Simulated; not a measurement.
# Hg4SbAg3, r2SCAN: a self-consistent calculation at fixed positions

Program: an electronic-structure code (development build), plane waves with its own PAW datasets. The cell is a known structure type with other elements put in, at an estimated volume. It was generated, and needn't be a real material.

## Input

Lengths are in Å, energies in eV and positions fractional. Keys for the starting density, mixing and convergence are left out.

```yaml
crystal:
  lattice:
    - [0.0, 5.807696, 0.0]
    - [5.807696, 0.0, 0.0]
    - [2.903848, 2.903848, -5.797516]
  atoms:
    - { symbol: Hg, position: [0.61685, 0.61685, 0.25784] }
    - { symbol: Hg, position: [0.38315, 0.87469, 0.74216] }
    - { symbol: Hg, position: [0.12531, 0.12531, 0.25784] }
    - { symbol: Hg, position: [0.87469, 0.38315, 0.74216] }
    - { symbol: Sb, position: [0.0, 0.0, 0.0] }
    - { symbol: Ag, position: [0.25, 0.75, 0.5] }
    - { symbol: Ag, position: [0.75, 0.25, 0.5] }
    - { symbol: Ag, position: [0.5, 0.5, 0.0] }
kpoints:
  mp_grid: { grid: [4, 4, 3], shift: [0.5, 0.5, 0.0] }
magnetization:
  spin_polarized: false
scf:
  occupations: { method: fermi_dirac, width: 0.0144 }
  lower_state_search: "off"
hamiltonian:
  pseudopotentials: { kind: paw }
  xc: r2scan
basis:
  ecutwfc: 500
```

## Result

- Free energy: -84615.6829 eV per cell, -10576.9604 eV per atom (its zero depends on the PAW datasets)
- Energy extrapolated to zero smearing: -84615.6816 eV per cell
- Valence electrons: 152
- k-points at the start of the run: 16
- Spin: not polarised

Electrons near each atom are the smooth valence density's integral over a sphere (radii in Å: Hg 1.40, Sb 1.40, Ag 1.40). The spheres may overlap, only waves up to 11 Å⁻¹ are summed, and the values aren't ionic charges.

| Atom | Electrons |
|---|---|
| Hg 1 | 18.90 |
| Hg 2 | 18.90 |
| Hg 3 | 18.90 |
| Hg 4 | 18.90 |
| Sb 5 | 13.39 |
| Ag 6 | 18.42 |
| Ag 7 | 18.42 |
| Ag 8 | 18.36 |

Long-wave Fourier components of the smooth valence density, as its integral over the cell times exp(-iG·r), in electrons:

| h k l | d, Å | Re | Im |
|---|---|---|---|
| 0 0 1 | 5.798 | -7.62 | 0.00 |
| 0 1 0 | 5.193 | -5.39 | 0.00 |
| 0 1 1 | 5.193 | -5.40 | 0.01 |
| 1 0 0 | 5.193 | -5.39 | 0.00 |
| 1 0 1 | 5.193 | -5.40 | 0.01 |
| 1 1 1 | 4.107 | -3.99 | 0.00 |
| 1 -1 0 | 4.107 | -3.96 | 0.00 |
| 1 1 0 | 3.351 | 50.4 | -54.2 |
| 1 1 2 | 3.351 | 50.4 | 54.2 |
| 1 -1 1 | 3.351 | 50.4 | -54.2 |
| 1 -1 -1 | 3.351 | 50.4 | 54.2 |
| 0 1 2 | 3.218 | -2.76 | -0.01 |
| 0 1 -1 | 3.218 | -2.76 | 0.00 |
| 1 0 2 | 3.218 | -2.76 | -0.01 |

This state isn't known to be the ground state.
